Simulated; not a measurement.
# Cu2Ce2Sn2, PBE +U: a self-consistent calculation at fixed positions

Program: an electronic-structure code (development build), plane waves with its own PAW datasets. The cell matches entry 1528232 of the Crystallography Open Database, at 0.979 times its volume per atom.

## Input

Lengths are in Å, energies in eV and positions fractional. Keys for the starting density, mixing and convergence are left out.

```yaml
crystal:
  lattice:
    - [4.55033439, 0.0, 0.0]
    - [-2.27516719, 3.94070078, 0.0]
    - [0.0, 0.0, 7.80894174]
  atoms:
    - { symbol: Cu, position: [0.3333, 0.6667, 0.25], spin: 1.0 }
    - { symbol: Cu, position: [0.6666, 0.3333, 0.75], spin: 1.0 }
    - { symbol: Ce, position: [0.0, 0.0, 0.0], spin: 1.0 }
    - { symbol: Ce, position: [0.0, 0.0, 0.5], spin: 1.0 }
    - { symbol: Sn, position: [0.3333, 0.6667, 0.75] }
    - { symbol: Sn, position: [0.6666, 0.3333, 0.25] }
kpoints:
  mp_grid: { grid: [5, 5, 3], shift: [0.0, 0.0, 0.0] }
magnetization:
  spin_polarized: true
scf:
  occupations: { method: gaussian, width: 0.0807 }
hamiltonian:
  pseudopotentials: { kind: paw }
  xc: pbe
  hubbard:
    projectors: all-electron-ortho-atomic
    sites:
      - { species: Ce, l: f, u_eff: 6.66 }
      - { species: Cu, l: d, u_eff: 5.78 }
basis:
  ecutwfc: 420
```

## Result

- Free energy: -38450.5184 eV per cell, -6408.4197 eV per atom (its zero depends on the PAW datasets)
- Energy extrapolated to zero smearing: -38450.5163 eV per cell
- Valence electrons: 90
- k-points at the start of the run: 38 (the crystal's symmetry wasn't imposed)
- Spin: collinear
- Total spin moment of the cell: about 2.2 μB

Electrons near each atom are the smooth valence density's integral over a sphere (radii in Å: Cu 1.40, Ce 1.40, Sn 1.40). The spheres may overlap, only waves up to 11 Å⁻¹ are summed, and the values aren't ionic charges. The spin moments are the program's own, from other spheres that don't overlap.

| Atom | Electrons | Spin moment, μB |
|---|---|---|
| Cu 1 | 18.57 | 0.00 |
| Cu 2 | 18.57 | 0.00 |
| Ce 3 | 9.28 | 1.03 |
| Ce 4 | 9.28 | 1.03 |
| Sn 5 | 12.50 | -0.01 |
| Sn 6 | 12.50 | -0.01 |

Long-wave Fourier components of the smooth valence density, as its integral over the cell times exp(-iG·r), in electrons:

| h k l | d, Å | Re | Im |
|---|---|---|---|
| 1 0 0 | 3.941 | -13.0 | -0.01 |
| 1 -1 0 | 3.941 | -13.0 | -0.01 |
| 0 1 0 | 3.941 | -13.0 | 0.00 |
| 0 0 2 | 3.905 | -39.1 | 0.00 |
| 1 0 1 | 3.518 | -10.9 | 0.00 |
| 1 0 -1 | 3.518 | 10.9 | 0.00 |
| 1 -1 1 | 3.518 | 10.9 | 0.00 |
| 1 -1 -1 | 3.518 | -10.9 | 0.00 |
| 0 1 1 | 3.518 | 10.9 | 0.00 |
| 0 1 -1 | 3.518 | -10.9 | 0.00 |
| 1 0 2 | 2.774 | 29.5 | 0.01 |
| 1 0 -2 | 2.774 | 29.5 | 0.01 |
| 1 -1 2 | 2.774 | 29.5 | 0.01 |
| 1 -1 -2 | 2.774 | 29.5 | 0.01 |

This state isn't known to be the ground state. An open f shell has many self-consistent states, and a run often ends in a higher one.
